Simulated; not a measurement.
# Tm2In4Rh2, PBE: a self-consistent calculation at fixed positions

Program: an electronic-structure code (development build), plane waves with its own PAW datasets. The cell is a known structure type with other elements put in, then strained and with its atoms displaced. It was generated, and needn't be a real material.

## Input

Lengths are in Å, energies in eV and positions fractional. Keys for the starting density, mixing and convergence are left out.

```yaml
crystal:
  lattice:
    - [4.221911, -0.053434, 0.021792]
    - [2.172507, -4.966677, 0.086703]
    - [-0.039212, 0.118416, -7.402755]
  atoms:
    - { symbol: Tm, position: [0.027556, 0.875907, 0.718696] }
    - { symbol: Tm, position: [0.973571, 0.181664, 0.253207] }
    - { symbol: In, position: [0.3498, 0.255168, 0.964727] }
    - { symbol: In, position: [0.725408, 0.650482, 0.469107] }
    - { symbol: In, position: [0.638573, 0.680772, 0.07746] }
    - { symbol: In, position: [0.249486, 0.307795, 0.551926] }
    - { symbol: Rh, position: [0.78186, 0.455587, 0.723731] }
    - { symbol: Rh, position: [0.202439, 0.622958, 0.263048] }
kpoints:
  mp_grid: { grid: [5, 4, 3], shift: [0.5, 0.5, 0.0] }
magnetization:
  spin_polarized: false
scf:
  occupations: { method: fermi_dirac }
  lower_state_search: "off"
hamiltonian:
  pseudopotentials: { kind: paw }
  xc: pbe
basis:
  ecutwfc: 420
```

## Result

- Free energy: -61016.4835 eV per cell, -7627.0604 eV per atom (its zero depends on the PAW datasets)
- Energy extrapolated to zero smearing: -61016.1044 eV per cell
- Valence electrons: 132
- k-points at the start of the run: 30
- Spin: not polarised

Electrons near each atom are the smooth valence density's integral over a sphere (radii in Å: Tm 1.40, In 1.40, Rh 1.40). The spheres may overlap, only waves up to 11 Å⁻¹ are summed, and the values aren't ionic charges.

| Atom | Electrons |
|---|---|
| Tm 1 | 21.00 |
| Tm 2 | 21.17 |
| In 3 | 11.62 |
| In 4 | 12.49 |
| In 5 | 11.81 |
| In 6 | 12.28 |
| Rh 7 | 17.00 |
| Rh 8 | 16.66 |

Long-wave Fourier components of the smooth valence density, as its integral over the cell times exp(-iG·r), in electrons:

| h k l | d, Å | Re | Im |
|---|---|---|---|
| 0 0 1 | 7.400 | -9.27 | -1.99 |
| 0 1 0 | 4.937 | -16.4 | -0.25 |
| 0 1 -1 | 4.167 | 11.1 | -7.04 |
| 0 1 1 | 4.049 | -1.19 | 0.70 |
| 1 1 0 | 3.916 | 5.34 | -12.0 |
| 1 0 0 | 3.847 | 28.9 | -0.32 |
| 0 0 2 | 3.700 | -29.7 | -13.7 |
| 1 1 -1 | 3.493 | 8.21 | 2.38 |
| 1 1 1 | 3.431 | -7.78 | -0.77 |
| 1 0 1 | 3.417 | -21.1 | -1.43 |
| 1 0 -1 | 3.409 | -4.24 | -1.86 |
| 0 1 -2 | 3.006 | -12.7 | -4.06 |
| 0 1 2 | 2.917 | -2.71 | -2.76 |
| 1 1 -2 | 2.719 | -36.3 | 4.62 |

This state isn't known to be the ground state.
